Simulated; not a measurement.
# HfBi2F6, r2SCAN: a self-consistent calculation at fixed positions

Program: an electronic-structure code (development build), plane waves with its own PAW datasets. The cell is a known structure type with other elements put in, at an estimated volume. It was generated, and needn't be a real material.

## Input

Lengths are in Å, energies in eV and positions fractional. Keys for the starting density, mixing and convergence are left out.

```yaml
crystal:
  lattice:
    - [2.769526, 4.796957, 0.0]
    - [-2.769526, 4.796957, 0.0]
    - [0.0, 0.0, 5.171735]
  atoms:
    - { symbol: Hf, position: [0.0, 0.0, 0.0] }
    - { symbol: Bi, position: [0.3333, 0.3334, 0.5] }
    - { symbol: Bi, position: [0.6667, 0.6666, 0.5] }
    - { symbol: F, position: [0.0, 0.3278, 0.2554] }
    - { symbol: F, position: [0.6722, 0.0, 0.2554] }
    - { symbol: F, position: [0.3278, 0.6722, 0.2554] }
    - { symbol: F, position: [0.6722, 0.3278, 0.7446] }
    - { symbol: F, position: [0.3278, 0.0, 0.7446] }
    - { symbol: F, position: [0.0, 0.6722, 0.7446] }
kpoints:
  mp_grid: { grid: [4, 4, 4], shift: [0.0, 0.0, 0.0] }
magnetization:
  spin_polarized: false
scf:
  occupations: { method: cold, width: 0.0169 }
  lower_state_search: "off"
hamiltonian:
  pseudopotentials: { kind: paw }
  xc: r2scan
basis:
  ecutwfc: 500
```

## Result

- Free energy: -45410.5362 eV per cell, -5045.6151 eV per atom (its zero depends on the PAW datasets)
- Energy extrapolated to zero smearing: -45410.5361 eV per cell
- Valence electrons: 98
- k-points at the start of the run: 24
- Spin: not polarised

Electrons near each atom are the smooth valence density's integral over a sphere (radii in Å: Hf 1.40, Bi 1.40, F 0.96). The spheres may overlap, only waves up to 11 Å⁻¹ are summed, and the values aren't ionic charges.

| Atom | Electrons |
|---|---|
| Hf 1 | 23.73 |
| Bi 2 | 12.93 |
| Bi 3 | 12.93 |
| F 4 | 6.78 |
| F 5 | 6.78 |
| F 6 | 6.78 |
| F 7 | 6.78 |
| F 8 | 6.78 |
| F 9 | 6.78 |

Long-wave Fourier components of the smooth valence density, as its integral over the cell times exp(-iG·r), in electrons:

| h k l | d, Å | Re | Im |
|---|---|---|---|
| 0 0 1 | 5.172 | -2.58 | 0.00 |
| 0 1 0 | 4.797 | 11.0 | 0.00 |
| 1 0 0 | 4.797 | 11.0 | 0.00 |
| 1 1 0 | 4.797 | 11.0 | 0.00 |
| 0 1 1 | 3.517 | 28.1 | 0.00 |
| 0 1 -1 | 3.517 | 28.1 | 0.00 |
| 1 0 1 | 3.517 | 28.1 | 0.00 |
| 1 0 -1 | 3.517 | 28.1 | 0.00 |
| 1 1 1 | 3.517 | 28.1 | 0.00 |
| 1 1 -1 | 3.517 | 28.1 | 0.00 |
| 1 2 0 | 2.769 | 15.0 | 0.00 |
| 1 -1 0 | 2.769 | 15.0 | 0.00 |
| 2 1 0 | 2.769 | 15.0 | 0.00 |
| 0 0 2 | 2.586 | -0.69 | 0.00 |

This state isn't known to be the ground state.
